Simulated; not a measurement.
# FeP, r2SCAN: a self-consistent calculation at fixed positions

Program: an electronic-structure code (development build), plane waves with its own PAW datasets. The cell is a known structure type with other elements put in, at an estimated volume. It was generated, and needn't be a real material.

## Input

Lengths are in Å, energies in eV and positions fractional. Keys for the starting density, mixing and convergence are left out.

```yaml
crystal:
  lattice:
    - [0.0, 2.48316272, 2.48316272]
    - [2.48316272, 0.0, 2.48316272]
    - [2.48316272, 2.48316272, 0.0]
  atoms:
    - { symbol: Fe, position: [0.0, 0.0, 0.0], spin: 5.0 }
    - { symbol: P, position: [0.5, 0.5, 0.5] }
kpoints:
  mp_grid: { grid: [6, 6, 6], shift: [0.0, 0.0, 0.0] }
magnetization:
  spin_polarized: true
scf:
  occupations: { method: fermi_dirac, width: 0.0759 }
hamiltonian:
  pseudopotentials: { kind: paw }
  xc: r2scan
basis:
  ecutwfc: 500
```

## Result

- Free energy: -5244.7872 eV per cell, -2622.3936 eV per atom (its zero depends on the PAW datasets)
- Energy extrapolated to zero smearing: -5244.7616 eV per cell
- Valence electrons: 21
- k-points at the start of the run: 16
- Spin: collinear
- Total spin moment of the cell: about 3.1 μB

Electrons near each atom are the smooth valence density's integral over a sphere (radii in Å: Fe 1.40, P 1.39). The spheres may overlap, only waves up to 11 Å⁻¹ are summed, and the values aren't ionic charges. The spin moments are the program's own, from other spheres that don't overlap.

| Atom | Electrons | Spin moment, μB |
|---|---|---|
| Fe 1 | 15.46 | 3.03 |
| P 2 | 4.64 | 0.01 |

Long-wave Fourier components of the smooth valence density, as its integral over the cell times exp(-iG·r), in electrons:

| h k l | d, Å | Re | Im |
|---|---|---|---|
| 0 0 1 | 2.867 | 9.45 | 0.00 |
| 0 1 0 | 2.867 | 9.45 | 0.00 |
| 1 0 0 | 2.867 | 9.45 | 0.00 |
| 1 1 1 | 2.867 | 9.45 | 0.00 |
| 0 1 1 | 2.483 | 11.0 | 0.00 |
| 1 0 1 | 2.483 | 11.0 | 0.00 |
| 1 1 0 | 2.483 | 11.0 | 0.00 |
| 1 2 1 | 1.756 | 7.31 | 0.00 |
| 2 1 1 | 1.756 | 7.31 | 0.00 |
| 0 1 -1 | 1.756 | 7.31 | 0.00 |
| 1 0 -1 | 1.756 | 7.31 | 0.00 |
| 1 1 2 | 1.756 | 7.31 | 0.00 |
| 1 -1 0 | 1.756 | 7.31 | 0.00 |
| 0 1 2 | 1.497 | 6.18 | 0.00 |

This state isn't known to be the ground state.
